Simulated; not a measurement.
# Zn8Er4, a composed functional: a self-consistent calculation at fixed positions

Program: an electronic-structure code (development build), plane waves with its own PAW datasets. The cell is a known structure type with other elements put in, at an estimated volume. It was generated, and needn't be a real material.

## Input

Lengths are in Å, energies in eV and positions fractional. Keys for the starting density, mixing and convergence are left out.

```yaml
crystal:
  lattice:
    - [6.142556, 0.0, 0.0]
    - [-3.071278, 5.319611, 0.0]
    - [0.0, 0.0, 9.952266]
  atoms:
    - { symbol: Zn, position: [0.8304, 0.6608, 0.25] }
    - { symbol: Zn, position: [0.1696, 0.8304, 0.75] }
    - { symbol: Zn, position: [0.3392, 0.1696, 0.25] }
    - { symbol: Zn, position: [0.1696, 0.3392, 0.75] }
    - { symbol: Zn, position: [0.8304, 0.1696, 0.25] }
    - { symbol: Zn, position: [0.6608, 0.8304, 0.75] }
    - { symbol: Er, position: [0.3333, 0.6667, 0.06146] }
    - { symbol: Er, position: [0.6666, 0.3333, 0.56146] }
    - { symbol: Er, position: [0.3333, 0.6667, 0.43854] }
    - { symbol: Er, position: [0.6667, 0.3334, 0.93854] }
    - { symbol: Zn, position: [0.0, 0.0, 0.0] }
    - { symbol: Zn, position: [0.0, 0.0, 0.5] }
kpoints:
  mp_grid: { grid: [4, 4, 2], shift: [0.0, 0.0, 0.5] }
magnetization:
  spin_polarized: false
scf:
  occupations: { method: fermi_dirac }
  lower_state_search: "off"
hamiltonian:
  pseudopotentials: { kind: paw }
  xc: { exchange: { pbe: 0.33, b88: 0.67 }, correlation: lyp }
basis:
  ecutwfc: 420
```

## Result

- Free energy: -74998.4445 eV per cell, -6249.8704 eV per atom (its zero depends on the PAW datasets)
- Energy extrapolated to zero smearing: -74997.2872 eV per cell
- Valence electrons: 184
- k-points at the start of the run: 10
- Spin: not polarised

Electrons near each atom are the smooth valence density's integral over a sphere (radii in Å: Zn 1.40, Er 1.40). The spheres may overlap, only waves up to 11 Å⁻¹ are summed, and the values aren't ionic charges.

| Atom | Electrons |
|---|---|
| Zn 1 | 11.03 |
| Zn 2 | 11.03 |
| Zn 3 | 11.03 |
| Zn 4 | 11.03 |
| Zn 5 | 11.03 |
| Zn 6 | 11.03 |
| Er 7 | 19.94 |
| Er 8 | 19.94 |
| Er 9 | 19.94 |
| Er 10 | 19.94 |
| Zn 11 | 11.03 |
| Zn 12 | 11.03 |

Long-wave Fourier components of the smooth valence density, as the integral over the cell of the density times exp(-iG·r), in electrons:

| h k l | d, Å | Re | Im |
|---|---|---|---|
| 0 1 0 | 5.320 | -7.10 | 0.01 |
| 1 0 0 | 5.320 | -7.10 | -0.01 |
| 1 -1 0 | 5.320 | -7.11 | -0.01 |
| 0 0 2 | 4.976 | 11.1 | 0.00 |
| 0 1 1 | 4.691 | 5.03 | 0.00 |
| 0 1 -1 | 4.691 | -5.05 | 0.01 |
| 1 0 1 | 4.691 | -5.03 | 0.00 |
| 1 0 -1 | 4.691 | 5.05 | 0.01 |
| 1 -1 1 | 4.691 | 5.04 | 0.01 |
| 1 -1 -1 | 4.691 | -5.04 | -0.01 |
| 0 1 2 | 3.634 | -12.6 | 0.00 |
| 0 1 -2 | 3.634 | -12.6 | 0.01 |
| 1 0 2 | 3.634 | -12.6 | 0.00 |
| 1 0 -2 | 3.634 | -12.6 | -0.01 |

This state isn't known to be the ground state. Spin polarisation was switched off, and a magnetic state may lie much lower.
